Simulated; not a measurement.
# CH4, PBE0: a self-consistent calculation at fixed positions

Program: an electronic-structure code (development build), plane waves with its own PAW datasets. The system is an isolated atom, molecule or cluster in a periodic box.

## Input

Lengths are in Å, energies in eV and positions fractional. Keys for the starting density, mixing and convergence are left out.

```yaml
crystal:
  lattice:
    - [10.305122, 0.0, 0.0]
    - [0.0, 10.249869, 0.0]
    - [0.0, 0.0, 9.953879]
  atoms:
    - { symbol: C, position: [0.488885205, 0.500312537, 0.489093606] }
    - { symbol: H, position: [0.460520898, 0.580705689, 0.446714774] }
    - { symbol: H, position: [0.518160281, 0.419294311, 0.431762534] }
    - { symbol: H, position: [0.41704618, 0.467089288, 0.568237466] }
    - { symbol: H, position: [0.58295382, 0.523100973, 0.549941928] }
kpoints:
  mp_grid: { grid: [1, 1, 1], shift: [0, 0, 0] }
magnetization:
  spin_polarized: false
scf:
  occupations: { method: fermi_dirac }
hamiltonian:
  pseudopotentials: { kind: paw }
  xc: pbe0
basis:
  ecutwfc: 420
```

## Result

- Free energy: -315.4751 eV per cell, -63.0950 eV per atom (its zero depends on the PAW datasets)
- Valence electrons: 8
- k-points at the start of the run: 1
- Spin: not polarised

Electrons near each atom are the smooth valence density's integral over a sphere (radii in Å: C 1.06, H 0.66). The spheres may overlap, only waves up to 11 Å⁻¹ are summed, and the values aren't ionic charges.

| Atom | Electrons |
|---|---|
| C 1 | 4.66 |
| H 2 | 1.04 |
| H 3 | 0.92 |
| H 4 | 0.82 |
| H 5 | 0.79 |

Long-wave Fourier components of the smooth valence density, as its integral over the cell times exp(-iG·r), in electrons:

| h k l | d, Å | Re | Im |
|---|---|---|---|
| 1 0 0 | 10.305 | -7.38 | -0.40 |
| 0 1 0 | 10.250 | -7.42 | -0.05 |
| 0 0 1 | 9.954 | -7.38 | -0.28 |
| 1 1 0 | 7.267 | 6.84 | 0.41 |
| 1 -1 0 | 7.267 | 6.86 | 0.31 |
| 1 0 1 | 7.159 | 6.81 | 0.69 |
| 1 0 -1 | 7.159 | 6.82 | 0.02 |
| 0 1 1 | 7.141 | 6.84 | 0.23 |
| 0 1 -1 | 7.141 | 6.86 | -0.18 |
| 1 1 1 | 5.869 | -6.31 | -0.71 |
| 1 1 -1 | 5.869 | -6.34 | 0.00 |
| 1 -1 1 | 5.869 | -6.35 | -0.47 |
| 1 -1 -1 | 5.869 | -6.34 | -0.14 |
| 2 0 0 | 5.153 | 5.82 | 0.68 |

This state isn't known to be the ground state.
